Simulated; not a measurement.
# Li5Ce, r2SCAN: a self-consistent calculation at fixed positions

Program: an electronic-structure code (development build), plane waves with its own PAW datasets. The cell is a known structure type with other elements put in, then strained and with its atoms displaced. It was generated, and needn't be a real material.

## Input

Lengths are in Å, energies in eV and positions fractional. Keys for the starting density, mixing and convergence are left out.

```yaml
crystal:
  lattice:
    - [2.520545, 4.419893, -0.003353]
    - [-2.544339, 4.43363, 0.00158]
    - [-0.003936, -0.000817, 4.072038]
  atoms:
    - { symbol: Li, position: [0.306631, 0.355264, 0.975078] }
    - { symbol: Li, position: [0.676039, 0.666848, 0.040022] }
    - { symbol: Li, position: [0.526078, 0.504419, 0.444819] }
    - { symbol: Li, position: [0.482099, 0.013588, 0.479285] }
    - { symbol: Li, position: [0.993459, 0.517104, 0.497878] }
    - { symbol: Ce, position: [0.041694, 0.973449, 0.96879] }
kpoints:
  mp_grid: { grid: [4, 4, 5], shift: [0.0, 0.0, 0.0] }
magnetization:
  spin_polarized: false
scf:
  occupations: { method: fermi_dirac }
  lower_state_search: standard
hamiltonian:
  pseudopotentials: { kind: paw }
  xc: r2scan
basis:
  ecutwfc: 500
```

## Result

- Free energy: -7611.9386 eV per cell, -1268.6564 eV per atom (its zero depends on the PAW datasets)
- Energy extrapolated to zero smearing: -7611.7873 eV per cell
- Valence electrons: 27
- k-points at the start of the run: 42
- Spin: not polarised

Electrons near each atom are the smooth valence density's integral over a sphere (radii in Å: Li 1.40, Ce 1.40). The spheres may overlap, only waves up to 11 Å⁻¹ are summed, and the values aren't ionic charges.

| Atom | Electrons |
|---|---|
| Li 1 | 3.02 |
| Li 2 | 3.05 |
| Li 3 | 2.94 |
| Li 4 | 2.93 |
| Li 5 | 2.96 |
| Ce 6 | 9.38 |

Long-wave Fourier components of the smooth valence density, as its integral over the cell times exp(-iG·r), in electrons:

| h k l | d, Å | Re | Im |
|---|---|---|---|
| 1 1 0 | 4.427 | 2.52 | -1.03 |
| 0 1 0 | 4.407 | 2.39 | 1.54 |
| 1 0 0 | 4.386 | 3.00 | -1.81 |
| 0 0 1 | 4.072 | 4.60 | 0.05 |
| 1 1 -1 | 2.998 | 5.04 | -0.71 |
| 1 1 1 | 2.996 | 3.71 | 0.54 |
| 0 1 1 | 2.993 | 4.51 | 2.03 |
| 0 1 -1 | 2.988 | 3.54 | -0.58 |
| 1 0 -1 | 2.987 | 3.51 | -3.10 |
| 1 0 1 | 2.981 | 5.38 | 0.41 |
| 1 2 0 | 2.556 | 4.89 | 0.14 |
| 2 1 0 | 2.544 | 4.69 | -0.21 |
| 1 -1 0 | 2.532 | 4.48 | -1.73 |
| 2 2 0 | 2.213 | 5.46 | -1.09 |

This state isn't known to be the ground state.
